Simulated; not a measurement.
# Ti2Pb2O6, r2SCAN: a self-consistent calculation at fixed positions

Program: an electronic-structure code (development build), plane waves with its own PAW datasets. The cell matches entry 1525905 of the Crystallography Open Database, at 0.990 times its volume per atom.

## Input

Lengths are in Å, energies in eV and positions fractional. Keys for the starting density, mixing and convergence are left out.

```yaml
crystal:
  lattice:
    - [3.88713193, 3.88713193, 0.0]
    - [3.88713193, -3.88713193, 0.0]
    - [0.0, 0.0, 4.13698652]
  atoms:
    - { symbol: Ti, position: [0.0, 0.0, 0.0337] }
    - { symbol: Ti, position: [0.5, 0.5, 0.0337] }
    - { symbol: Pb, position: [0.0, 0.5, 0.5] }
    - { symbol: Pb, position: [0.5, 0.0, 0.5] }
    - { symbol: O, position: [0.0, 0.0, 0.6088] }
    - { symbol: O, position: [0.5, 0.5, 0.6088] }
    - { symbol: O, position: [0.25, 0.25, 0.1123] }
    - { symbol: O, position: [0.75, 0.75, 0.1123] }
    - { symbol: O, position: [0.25, 0.75, 0.1123] }
    - { symbol: O, position: [0.75, 0.25, 0.1123] }
kpoints:
  mp_grid: { grid: [4, 4, 4], shift: [0.5, 0.5, 0.5] }
magnetization:
  spin_polarized: true
scf:
  occupations: { method: fermi_dirac, width: 0.0934 }
hamiltonian:
  pseudopotentials: { kind: paw }
  xc: r2scan
basis:
  ecutwfc: 500
```

## Result

- Free energy: -32271.7666 eV per cell, -3227.1767 eV per atom (its zero depends on the PAW datasets)
- Energy extrapolated to zero smearing: -32271.7666 eV per cell
- Valence electrons: 88
- k-points at the start of the run: 6
- Spin: collinear, with every site's spin moment under 0.01 μB

Electrons near each atom are the smooth valence density's integral over a sphere (radii in Å: Ti 1.40, Pb 1.40, O 0.95). The spheres may overlap, only waves up to 11 Å⁻¹ are summed, and the values aren't ionic charges.

| Atom | Electrons |
|---|---|
| Ti 1 | 12.06 |
| Ti 2 | 12.06 |
| Pb 3 | 11.83 |
| Pb 4 | 11.83 |
| O 5 | 5.74 |
| O 6 | 5.74 |
| O 7 | 5.75 |
| O 8 | 5.75 |
| O 9 | 5.75 |
| O 10 | 5.75 |

Long-wave Fourier components of the smooth valence density, as its integral over the cell times exp(-iG·r), in electrons:

| h k l | d, Å | Re | Im |
|---|---|---|---|
| 0 0 1 | 4.137 | 5.72 | -10.5 |
| 1 1 0 | 3.887 | 8.65 | 0.00 |
| 1 -1 0 | 3.887 | 8.65 | 0.00 |
| 1 1 1 | 2.833 | 20.7 | 2.60 |
| 1 1 -1 | 2.833 | 20.7 | -2.60 |
| 1 -1 1 | 2.833 | 20.7 | 2.60 |
| 1 -1 -1 | 2.833 | 20.7 | -2.60 |
| 0 2 0 | 2.749 | 18.3 | 0.00 |
| 2 0 0 | 2.749 | 18.3 | 0.00 |
| 0 2 1 | 2.289 | -16.4 | 11.7 |
| 0 2 -1 | 2.289 | -16.4 | -11.7 |
| 2 0 1 | 2.289 | -16.4 | 11.7 |
| 2 0 -1 | 2.289 | -16.4 | -11.7 |
| 0 0 2 | 2.068 | 21.4 | -23.1 |

This state isn't known to be the ground state.
